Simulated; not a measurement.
# Cu2Al2S4, r2SCAN: a self-consistent calculation at fixed positions

Program: an electronic-structure code (development build), plane waves with its own PAW datasets. The cell matches entry 9009930 of the Crystallography Open Database, at 0.985 times its volume per atom.

## Input

Lengths are in Å, energies in eV and positions fractional. Keys for the starting density, mixing and convergence are left out.

```yaml
crystal:
  lattice:
    - [-2.65294561, 2.65294561, 5.19487099]
    - [2.65294561, -2.65294561, 5.19487099]
    - [2.65294561, 2.65294561, -5.19487099]
  atoms:
    - { symbol: Cu, position: [0.0, 0.0, 0.0] }
    - { symbol: Cu, position: [0.75, 0.25, 0.5] }
    - { symbol: Al, position: [0.5, 0.5, 0.0] }
    - { symbol: Al, position: [0.25, 0.75, 0.5] }
    - { symbol: S, position: [0.375, 0.393, 0.518] }
    - { symbol: S, position: [0.607, 0.125, 0.982] }
    - { symbol: S, position: [0.875, 0.857, 0.482] }
    - { symbol: S, position: [0.143, 0.625, 0.018] }
kpoints:
  mp_grid: { grid: [4, 4, 5], shift: [0.0, 0.0, 0.5] }
magnetization:
  spin_polarized: true
scf:
  occupations: { method: fermi_dirac }
hamiltonian:
  pseudopotentials: { kind: paw }
  xc: r2scan
basis:
  ecutwfc: 500
```

## Result

- Free energy: -17974.2418 eV per cell, -2246.7802 eV per atom (its zero depends on the PAW datasets)
- Energy extrapolated to zero smearing: -17974.2418 eV per cell
- Valence electrons: 68
- k-points at the start of the run: 27
- Spin: collinear, with every site's spin moment under 0.01 μB

Electrons near each atom are the smooth valence density's integral over a sphere (radii in Å: Cu 1.40, Al 1.40, S 1.32). The spheres may overlap, only waves up to 11 Å⁻¹ are summed, and the values aren't ionic charges.

| Atom | Electrons |
|---|---|
| Cu 1 | 18.69 |
| Cu 2 | 18.69 |
| Al 3 | 2.62 |
| Al 4 | 2.62 |
| S 5 | 5.61 |
| S 6 | 5.61 |
| S 7 | 5.61 |
| S 8 | 5.61 |

Long-wave Fourier components of the smooth valence density, as its integral over the cell times exp(-iG·r), in electrons:

| h k l | d, Å | Re | Im |
|---|---|---|---|
| 0 1 0 | 4.725 | 14.8 | -14.8 |
| 0 1 -1 | 4.725 | 14.8 | 14.8 |
| 1 0 0 | 4.725 | 14.8 | 14.8 |
| 1 0 -1 | 4.725 | 14.8 | -14.8 |
| 0 2 -1 | 3.042 | 30.3 | -10.9 |
| 1 1 0 | 3.042 | 30.3 | 10.9 |
| 1 1 -2 | 3.042 | 30.3 | 10.9 |
| 2 0 -1 | 3.042 | 30.3 | -10.9 |
| 1 2 -2 | 2.900 | 14.5 | -14.5 |
| 1 2 -1 | 2.900 | 14.5 | 14.5 |
| 2 1 -2 | 2.900 | 14.5 | 14.5 |
| 2 1 -1 | 2.900 | 14.5 | -14.5 |
| 1 -1 1 | 2.653 | 19.8 | 0.00 |
| 1 -1 -1 | 2.653 | 19.8 | 0.00 |

This state isn't known to be the ground state.
